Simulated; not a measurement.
# BaCoO3, PBE with spin-orbit coupling: a self-consistent calculation at fixed positions

Program: an electronic-structure code (development build), plane waves with its own PAW datasets. The cell is a known structure type with other elements put in, at an estimated volume. It was generated, and needn't be a real material.

## Input

Lengths are in Å, energies in eV and positions fractional. Keys for the starting density, mixing and convergence are left out.

```yaml
crystal:
  lattice:
    - [3.980788, 0.0, 0.0]
    - [0.0, 3.980788, 0.0]
    - [0.0, 0.0, 3.980788]
  atoms:
    - { symbol: Ba, position: [0.5, 0.5, 0.5] }
    - { symbol: Co, position: [0.0, 0.0, 0.0], spin: 3, spin_axis: [0.46616, 0.24292, 0.8507] }
    - { symbol: O, position: [0.0, 0.0, 0.5] }
    - { symbol: O, position: [0.5, 0.0, 0.0] }
    - { symbol: O, position: [0.0, 0.5, 0.0] }
kpoints:
  mp_grid: { grid: [5, 5, 5], shift: [0.0, 0.0, 0.0] }
magnetization:
  noncollinear: true
  spin_orbit: true
scf:
  occupations: { method: methfessel_paxton, width: 0.0737 }
hamiltonian:
  pseudopotentials: { kind: paw_fr }
  xc: pbe
basis:
  ecutwfc: 420
```

## Result

- Free energy: -12783.6542 eV per cell, -2556.7308 eV per atom (its zero depends on the PAW datasets)
- Energy extrapolated to zero smearing: -12783.6548 eV per cell
- Valence electrons: 45
- k-points at the start of the run: 63
- Spin: spinor wavefunctions
- Total spin moment of the cell: about (-0.9, 0.2, 2.5) μB

Electrons near each atom are the smooth valence density's integral over a sphere (radii in Å: Ba 1.40, Co 1.39, O 0.95). The spheres may overlap, only waves up to 11 Å⁻¹ are summed, and the values aren't ionic charges. The spin moments are the program's own, under a smooth weight round each atom that overlaps its neighbours', so an atom can show some of a neighbour's spin and they needn't add up to the total.

| Atom | Electrons | Spin moment (x, y, z), μB |
|---|---|---|
| Ba 1 | 7.43 | -0.01, 0.00, 0.02 |
| Co 2 | 16.96 | -0.63, 0.16, 1.81 |
| O 3 | 5.59 | -0.10, 0.03, 0.29 |
| O 4 | 5.59 | -0.10, 0.03, 0.29 |
| O 5 | 5.59 | -0.10, 0.03, 0.29 |

Long-wave Fourier components of the smooth valence density, as the integral over the cell of the density times exp(-iG·r), in electrons:

| h k l | d, Å | Re | Im |
|---|---|---|---|
| 0 0 1 | 3.981 | 13.7 | 0.00 |
| 0 1 0 | 3.981 | 13.7 | 0.00 |
| 1 0 0 | 3.981 | 13.7 | 0.00 |
| 0 1 1 | 2.815 | 10.7 | 0.00 |
| 0 1 -1 | 2.815 | 10.7 | 0.00 |
| 1 0 1 | 2.815 | 10.7 | 0.00 |
| 1 0 -1 | 2.815 | 10.7 | 0.00 |
| 1 1 0 | 2.815 | 10.7 | 0.00 |
| 1 -1 0 | 2.815 | 10.7 | 0.00 |
| 1 1 1 | 2.298 | -1.87 | 0.00 |
| 1 1 -1 | 2.298 | -1.87 | 0.00 |
| 1 -1 1 | 2.298 | -1.87 | 0.00 |
| 1 -1 -1 | 2.298 | -1.87 | 0.00 |
| 0 0 2 | 1.990 | 19.2 | 0.00 |

This state isn't known to be the ground state.
